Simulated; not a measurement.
# Ba4Te4Se4Ge2, PBE: a self-consistent calculation at fixed positions

Program: an electronic-structure code (development build), plane waves with its own PAW datasets. The cell is a slab in vacuum. It was generated, and needn't be a real material.

## Input

Lengths are in Å, energies in eV and positions fractional. Keys for the starting density, mixing and convergence are left out.

```yaml
crystal:
  lattice:
    - [7.229081, 0.0, 0.0]
    - [0.258064, 9.644174, 0.0]
    - [0.0, 0.0, 22.74258009]
  atoms:
    - { symbol: Ba, position: [0.292325, 0.953576, 0.45102023] }
    - { symbol: Ba, position: [0.814428, 0.726932, 0.60498891] }
    - { symbol: Te, position: [0.253631, 0.215635, 0.56679275] }
    - { symbol: Te, position: [0.767901, 0.444531, 0.49543854] }
    - { symbol: Se, position: [0.508989, 0.215646, 0.38764418] }
    - { symbol: Se, position: [0.014218, 0.746345, 0.37374827] }
    - { symbol: Se, position: [0.522518, 0.748854, 0.37740595] }
    - { symbol: Se, position: [0.99497, 0.212785, 0.37933462] }
    - { symbol: Ge, position: [0.296089, 0.473354, 0.61357505] }
    - { symbol: Ge, position: [0.768866, 0.228567, 0.43763411] }
    - { symbol: Ba, position: [0.297739, 0.462691, 0.43812016] }
    - { symbol: Ba, position: [0.795323, 0.223654, 0.62625173] }
    - { symbol: Te, position: [0.272677, 0.727989, 0.56500564] }
    - { symbol: Te, position: [0.791046, 0.981517, 0.50335533] }
kpoints:
  mp_grid: { grid: [3, 2, 1], shift: [0.0, 0.5, 0.0] }
magnetization:
  spin_polarized: false
scf:
  occupations: { method: fermi_dirac, width: 0.046 }
  lower_state_search: "off"
hamiltonian:
  pseudopotentials: { kind: paw }
  xc: pbe
efield:
  axis: 3
  dipole_correction: true
  amplitude: -0.176
basis:
  ecutwfc: 420
```

## Result

- Free energy: -82190.9316 eV per cell, -5870.7808 eV per atom (its zero depends on the PAW datasets)
- Energy extrapolated to zero smearing: -82190.8851 eV per cell
- Valence electrons: 196
- k-points at the start of the run: 3
- Spin: not polarised

Electrons near each atom are the smooth valence density's integral over a sphere (radii in Å: Ba 1.40, Te 1.40, Se 1.40, Ge 1.40). The spheres may overlap, only waves up to 11 Å⁻¹ are summed, and the values aren't ionic charges.

| Atom | Electrons |
|---|---|
| Ba 1 | 7.35 |
| Ba 2 | 7.31 |
| Te 3 | 14.08 |
| Te 4 | 14.17 |
| Se 5 | 15.13 |
| Se 6 | 14.60 |
| Se 7 | 14.68 |
| Se 8 | 15.14 |
| Ge 9 | 12.59 |
| Ge 10 | 13.47 |
| Ba 11 | 7.32 |
| Ba 12 | 7.31 |
| Te 13 | 14.13 |
| Te 14 | 14.06 |

Long-wave Fourier components of the smooth valence density, as its integral over the cell times exp(-iG·r), in electrons:

| h k l | d, Å | Re | Im |
|---|---|---|---|
| 0 0 1 | 22.743 | -163 | -21.1 |
| 0 0 2 | 11.371 | 82.6 | 29.4 |
| 0 1 0 | 9.644 | -3.07 | -17.3 |
| 0 1 1 | 8.879 | 0.39 | 4.57 |
| 0 1 -1 | 8.879 | 2.67 | 27.6 |
| 0 0 3 | 7.581 | 2.76 | -19.9 |
| 0 1 2 | 7.355 | 8.03 | 4.08 |
| 0 1 -2 | 7.355 | -3.67 | -29.2 |
| 1 0 0 | 7.226 | 1.64 | 1.29 |
| 1 0 1 | 6.887 | 10.8 | -2.56 |
| 1 0 -1 | 6.887 | -12.5 | -2.65 |
| 1 0 2 | 6.099 | -21.6 | 5.90 |
| 1 0 -2 | 6.099 | 20.8 | 7.74 |
| 0 1 3 | 5.960 | -19.6 | -5.76 |

This state isn't known to be the ground state.
